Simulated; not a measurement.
# Se4ZnAl2, PBE: a self-consistent calculation at fixed positions

Program: an electronic-structure code (development build), plane waves with its own PAW datasets. The cell is a known structure type with other elements put in, at an estimated volume. It was generated, and needn't be a real material.

## Input

Lengths are in Å, energies in eV and positions fractional. Keys for the starting density, mixing and convergence are left out.

```yaml
crystal:
  lattice:
    - [3.807976, 0.0, 0.0]
    - [-1.903988, 3.297806, 0.0]
    - [-1.903988, 1.099269, 12.21849]
  atoms:
    - { symbol: Se, position: [0.459, 0.541, 0.377] }
    - { symbol: Se, position: [0.294, 0.706, 0.882] }
    - { symbol: Se, position: [0.872, 0.128, 0.616] }
    - { symbol: Se, position: [0.04, 0.96, 0.12] }
    - { symbol: Zn, position: [0.396, 0.604, 0.188] }
    - { symbol: Al, position: [0.166, 0.834, 0.498] }
    - { symbol: Al, position: [0.937, 0.063, 0.811] }
kpoints:
  mp_grid: { grid: [6, 6, 2], shift: [0.0, 0.0, 0.0] }
magnetization:
  spin_polarized: false
scf:
  occupations: { method: fermi_dirac }
  lower_state_search: "off"
hamiltonian:
  pseudopotentials: { kind: paw }
  xc: pbe
basis:
  ecutwfc: 420
```

## Result

- Free energy: -26274.9324 eV per cell, -3753.5618 eV per atom (its zero depends on the PAW datasets)
- Energy extrapolated to zero smearing: -26274.9211 eV per cell
- Valence electrons: 82
- k-points at the start of the run: 26
- Spin: not polarised

Electrons near each atom are the smooth valence density's integral over a sphere (radii in Å: Se 1.40, Zn 1.40, Al 1.40). The spheres may overlap, only waves up to 11 Å⁻¹ are summed, and the values aren't ionic charges.

| Atom | Electrons |
|---|---|
| Se 1 | 15.14 |
| Se 2 | 15.25 |
| Se 3 | 15.17 |
| Se 4 | 15.22 |
| Zn 5 | 11.67 |
| Al 6 | 1.97 |
| Al 7 | 2.33 |

Long-wave Fourier components of the smooth valence density, as its integral over the cell times exp(-iG·r), in electrons:

| h k l | d, Å | Re | Im |
|---|---|---|---|
| 0 0 1 | 12.219 | 2.84 | -9.07 |
| 0 0 2 | 6.109 | -2.95 | -6.29 |
| 0 0 3 | 4.073 | -10.8 | 4.45 |
| 0 1 0 | 3.284 | -1.14 | 14.3 |
| 1 -1 -1 | 3.284 | -1.14 | 14.3 |
| 1 0 0 | 3.284 | -1.14 | -14.3 |
| 0 1 1 | 3.246 | 12.3 | 25.9 |
| 1 0 -1 | 3.246 | 12.3 | -25.9 |
| 1 -1 0 | 3.246 | 12.3 | 25.9 |
| 0 1 -1 | 3.103 | -1.98 | 5.42 |
| 1 0 1 | 3.103 | -1.98 | -5.42 |
| 1 -1 -2 | 3.103 | -1.98 | 5.42 |
| 0 0 4 | 3.055 | -42.9 | 6.69 |
| 0 1 2 | 3.007 | -9.07 | -29.5 |

This state isn't known to be the ground state.
